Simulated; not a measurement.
# S4Rb2Cu2, r2SCAN +U: a self-consistent calculation at fixed positions

Program: an electronic-structure code (development build), plane waves with its own PAW datasets. The cell is a known structure type with other elements put in, then strained and with its atoms displaced. It was generated, and needn't be a real material.

## Input

Lengths are in Å, energies in eV and positions fractional. Keys for the starting density, mixing and convergence are left out.

```yaml
crystal:
  lattice:
    - [0.027158, 5.761641, 0.022676]
    - [5.898178, 0.027158, -0.024469]
    - [2.987001, 2.87185, -5.794761]
  atoms:
    - { symbol: S, position: [0.398562, 0.347584, 0.735169] }
    - { symbol: S, position: [0.650139, 0.138085, 0.234497] }
    - { symbol: S, position: [0.892884, 0.859829, 0.754452] }
    - { symbol: S, position: [0.096299, 0.618898, 0.243451] }
    - { symbol: Rb, position: [0.493256, 0.516504, 0.000865] }
    - { symbol: Rb, position: [0.292649, 0.747581, 0.509132] }
    - { symbol: Cu, position: [0.996927, 0.990457, 0.995354] }
    - { symbol: Cu, position: [0.754565, 0.269654, 0.510161] }
kpoints:
  mp_grid: { grid: [4, 4, 3], shift: [0.5, 0.0, 0.5] }
magnetization:
  spin_polarized: true
scf:
  occupations: { method: fermi_dirac }
hamiltonian:
  pseudopotentials: { kind: paw }
  xc: r2scan
  hubbard:
    projectors: all-electron-ortho-atomic
    sites: [{ species: Cu, l: d, u_eff: 4.81 }]
    double_counting: amf
total_charge: 2
basis:
  ecutwfc: 500
```

## Result

- Free energy: -23448.0671 eV per cell, -2931.0084 eV per atom (its zero depends on the PAW datasets)
- Energy extrapolated to zero smearing: -23448.0528 eV per cell
- Valence electrons: 78
- k-points at the start of the run: 24
- Spin: collinear
- Total spin moment of the cell: about 2.0 μB

Electrons near each atom are the smooth valence density's integral over a sphere (radii in Å: S 1.32, Rb 1.40, Cu 1.40). The spheres may overlap, only waves up to 11 Å⁻¹ are summed, and the values aren't ionic charges. The spin moments are the program's own, from other spheres that don't overlap.

| Atom | Electrons | Spin moment, μB |
|---|---|---|
| S 1 | 5.20 | -0.44 |
| S 2 | 5.11 | 0.64 |
| S 3 | 5.13 | 0.59 |
| S 4 | 5.16 | 0.52 |
| Rb 5 | 7.68 | 0.12 |
| Rb 6 | 7.67 | 0.04 |
| Cu 7 | 17.97 | 0.85 |
| Cu 8 | 18.07 | -0.82 |

Long-wave Fourier components of the smooth valence density, as its integral over the cell times exp(-iG·r), in electrons:

| h k l | d, Å | Re | Im |
|---|---|---|---|
| 0 0 1 | 5.794 | 0.40 | 1.96 |
| 0 1 1 | 5.274 | 13.5 | 13.2 |
| 0 1 0 | 5.238 | 8.01 | -9.08 |
| 1 0 0 | 5.175 | 10.0 | 11.9 |
| 1 0 1 | 5.143 | 12.1 | -10.6 |
| 1 1 1 | 4.141 | 0.47 | 6.75 |
| 1 -1 0 | 4.102 | -0.01 | -2.08 |
| 1 1 2 | 3.369 | 39.7 | -16.2 |
| 1 1 0 | 3.368 | 39.2 | 9.76 |
| 1 -1 -1 | 3.366 | 37.1 | -11.1 |
| 1 -1 1 | 3.330 | 39.7 | 11.4 |
| 0 1 2 | 3.244 | 6.22 | -7.05 |
| 1 0 -1 | 3.220 | 11.4 | -9.66 |
| 0 1 -1 | 3.219 | 11.9 | 11.0 |

This state isn't known to be the ground state.
